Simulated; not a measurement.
# Sr2CuO2Cl2, a composed functional: a self-consistent calculation at fixed positions

Program: an electronic-structure code (development build), plane waves with its own PAW datasets. The cell is strained, with displaced atoms. It was generated, and needn't be a real material.

## Input

Lengths are in Å, energies in eV and positions fractional. Keys for the starting density, mixing and convergence are left out.

```yaml
crystal:
  lattice:
    - [-0.00667, 4.063201, -0.01703]
    - [4.067287, -0.00667, 0.031279]
    - [1.96886, 2.061722, -8.008799]
  atoms:
    - { symbol: Sr, position: [0.398022, 0.346243, 0.246523] }
    - { symbol: Sr, position: [0.643572, 0.605877, 0.785768] }
    - { symbol: Cu, position: [0.981357, 0.021522, 0.974169] }
    - { symbol: O, position: [0.514351, 0.95045, 0.004445] }
    - { symbol: O, position: [0.058779, 0.470557, 0.997483] }
    - { symbol: Cl, position: [0.220067, 0.167842, 0.661639] }
    - { symbol: Cl, position: [0.858969, 0.764626, 0.37152] }
kpoints:
  mp_grid: { grid: [5, 5, 3], shift: [0.5, 0.5, 0.5] }
magnetization:
  spin_polarized: false
scf:
  occupations: { method: fermi_dirac }
  lower_state_search: "off"
hamiltonian:
  pseudopotentials: { kind: paw }
  xc: { exchange: { rpbe: 0.63, rpw86: 0.37 }, correlation: pbe }
basis:
  ecutwfc: 420
```

## Result

- Free energy: -17088.8652 eV per cell, -2441.2665 eV per atom (its zero depends on the PAW datasets)
- Energy extrapolated to zero smearing: -17088.8334 eV per cell
- Valence electrons: 65
- k-points at the start of the run: 38
- Spin: not polarised

Electrons near each atom are the smooth valence density's integral over a sphere (radii in Å: Sr 1.40, Cu 1.40, O 0.95, Cl 1.28). The spheres may overlap, only waves up to 11 Å⁻¹ are summed, and the values aren't ionic charges.

| Atom | Electrons |
|---|---|
| Sr 1 | 7.98 |
| Sr 2 | 8.06 |
| Cu 3 | 18.89 |
| O 4 | 5.61 |
| O 5 | 5.59 |
| Cl 6 | 6.30 |
| Cl 7 | 6.27 |

Long-wave Fourier components of the smooth valence density, as the integral over the cell of the density times exp(-iG·r), in electrons:

| h k l | d, Å | Re | Im |
|---|---|---|---|
| 0 0 1 | 8.015 | 24.0 | 3.48 |
| 0 0 2 | 4.008 | 11.7 | 7.88 |
| 0 1 0 | 3.957 | 10.2 | -2.13 |
| 1 0 1 | 3.946 | 9.96 | 3.87 |
| 1 0 0 | 3.931 | 10.8 | 0.63 |
| 0 1 1 | 3.928 | 11.5 | 0.93 |
| 0 1 -1 | 3.260 | 13.3 | -4.29 |
| 1 0 2 | 3.247 | 11.3 | 7.21 |
| 1 0 -1 | 3.221 | 13.1 | -1.20 |
| 0 1 2 | 3.212 | 11.6 | 2.66 |
| 1 -1 0 | 2.879 | 20.4 | 2.22 |
| 1 1 1 | 2.870 | 20.6 | 0.32 |
| 1 -1 1 | 2.724 | 2.11 | 11.7 |
| 1 1 0 | 2.706 | 0.96 | -0.24 |

This state isn't known to be the ground state.
